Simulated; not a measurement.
# Cu2Si2Sr, RPBE with spin-orbit coupling: a self-consistent calculation at fixed positions

Program: an electronic-structure code (development build), plane waves with its own PAW datasets. The cell matches entry 7222656 of the Crystallography Open Database, at 0.994 times its volume per atom.

## Input

Lengths are in Å, energies in eV and positions fractional. Keys for the starting density, mixing and convergence are left out.

```yaml
crystal:
  lattice:
    - [-2.0960651, 2.0960651, 4.99063118]
    - [2.0960651, -2.0960651, 4.99063118]
    - [2.0960651, 2.0960651, -4.99063118]
  atoms:
    - { symbol: Cu, position: [0.75, 0.25, 0.5], spin: 1, spin_axis: [0.3611, 0.3611, -0.85977] }
    - { symbol: Cu, position: [0.25, 0.75, 0.5], spin: 1, spin_axis: [0.3611, 0.3611, -0.85977] }
    - { symbol: Si, position: [0.379, 0.379, 0.0] }
    - { symbol: Si, position: [0.621, 0.621, 0.0] }
    - { symbol: Sr, position: [0.0, 0.0, 0.0] }
kpoints:
  mp_grid: { grid: [5, 5, 6], shift: [0.0, 0.0, 0.5] }
magnetization:
  noncollinear: true
  spin_orbit: true
scf:
  occupations: { method: cold, width: 0.1278 }
hamiltonian:
  pseudopotentials: { kind: paw_fr }
  xc: rpbe
basis:
  ecutwfc: 420
```

## Result

- Free energy: -18092.5318 eV per cell, -3618.5064 eV per atom (its zero depends on the PAW datasets)
- Energy extrapolated to zero smearing: -18092.5322 eV per cell
- Valence electrons: 56
- k-points at the start of the run: 45
- Spin: spinor wavefunctions, with every site's spin moment under 0.01 μB

Electrons near each atom are the smooth valence density's integral over a sphere (radii in Å: Cu 1.40, Si 1.40, Sr 1.40). The spheres may overlap, only waves up to 11 Å⁻¹ are summed, and the values aren't ionic charges.

| Atom | Electrons |
|---|---|
| Cu 1 | 18.68 |
| Cu 2 | 18.68 |
| Si 3 | 3.53 |
| Si 4 | 3.53 |
| Sr 5 | 8.15 |

Long-wave Fourier components of the smooth valence density, as its integral over the cell times exp(-iG·r), in electrons:

| h k l | d, Å | Re | Im |
|---|---|---|---|
| 1 1 -1 | 4.991 | -26.7 | 0.00 |
| 0 1 0 | 3.865 | 3.29 | 0.00 |
| 0 1 -1 | 3.865 | 3.28 | 0.00 |
| 1 0 0 | 3.865 | 3.29 | 0.00 |
| 1 0 -1 | 3.865 | 3.28 | 0.00 |
| 0 0 1 | 2.964 | -22.4 | 0.00 |
| 1 -1 0 | 2.964 | -22.4 | 0.00 |
| 1 2 -2 | 2.606 | 4.65 | 0.00 |
| 1 2 -1 | 2.606 | 4.65 | 0.00 |
| 2 1 -2 | 2.606 | 4.65 | 0.00 |
| 2 1 -1 | 2.606 | 4.65 | 0.00 |
| 0 2 -1 | 2.549 | 30.5 | 0.00 |
| 1 1 0 | 2.549 | 30.5 | 0.00 |
| 1 1 -2 | 2.549 | 30.5 | 0.00 |

This state isn't known to be the ground state.
